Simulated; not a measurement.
# CeTl3, PBE: a self-consistent calculation at fixed positions

Program: an electronic-structure code (development build), plane waves with its own PAW datasets. The cell is a slab in vacuum. It was generated, and needn't be a real material.

## Input

Lengths are in Å, energies in eV and positions fractional. Keys for the starting density, mixing and convergence are left out.

```yaml
crystal:
  lattice:
    - [4.758269, 0.0, 0.0]
    - [0.056169, -4.808759, 0.0]
    - [0.0, 0.0, 16.303949]
  atoms:
    - { symbol: Ce, position: [0.025253, 0.988686, 0.091482], spin: 1.0 }
    - { symbol: Tl, position: [0.040139, 0.546984, 0.230293] }
    - { symbol: Tl, position: [0.505062, 0.569849, 0.044433] }
    - { symbol: Tl, position: [0.369756, 0.924882, 0.215788] }
kpoints:
  mp_grid: { grid: [4, 4, 1], shift: [0.0, 0.5, 0.0] }
magnetization:
  spin_polarized: true
scf:
  occupations: { method: fermi_dirac }
  lower_state_search: "off"
hamiltonian:
  pseudopotentials: { kind: paw }
  xc: pbe
basis:
  ecutwfc: 420
```

## Result

- Free energy: -40904.3559 eV per cell, -10226.0890 eV per atom (its zero depends on the PAW datasets)
- Energy extrapolated to zero smearing: -40904.1873 eV per cell
- Valence electrons: 51
- k-points at the start of the run: 8
- Spin: collinear
- Total spin moment of the cell: about 1.4 μB

Electrons near each atom are the smooth valence density's integral over a sphere (radii in Å: Ce 1.40, Tl 1.40). The spheres may overlap, only waves up to 11 Å⁻¹ are summed, and the values aren't ionic charges. The spin moments are the program's own, from other spheres that don't overlap.

| Atom | Electrons | Spin moment, μB |
|---|---|---|
| Ce 1 | 9.44 | 0.95 |
| Tl 2 | 11.44 | 0.01 |
| Tl 3 | 11.28 | 0.04 |
| Tl 4 | 11.57 | 0.01 |

Long-wave Fourier components of the smooth valence density, as the integral over the cell of the density times exp(-iG·r), in electrons:

| h k l | d, Å | Re | Im |
|---|---|---|---|
| 0 0 1 | 16.304 | 26.1 | -34.7 |
| 0 0 2 | 8.152 | -7.92 | -23.5 |
| 0 0 3 | 5.435 | -4.53 | 1.70 |
| 0 1 0 | 4.809 | -1.82 | 12.1 |
| 1 0 0 | 4.758 | 0.65 | -10.6 |
| 0 1 1 | 4.612 | 7.04 | 4.74 |
| 0 1 -1 | 4.612 | -9.94 | 6.75 |
| 1 0 1 | 4.567 | -13.2 | -6.84 |
| 1 0 -1 | 4.567 | 6.49 | 1.76 |
| 0 1 2 | 4.142 | 1.71 | -5.99 |
| 0 1 -2 | 4.142 | -8.14 | 0.46 |
| 1 0 2 | 4.109 | -12.1 | 6.96 |
| 1 0 -2 | 4.109 | -3.67 | 8.96 |
| 0 0 4 | 4.076 | 13.0 | -2.12 |

This state isn't known to be the ground state. An open f shell has many self-consistent states, and a run often ends in a higher one.
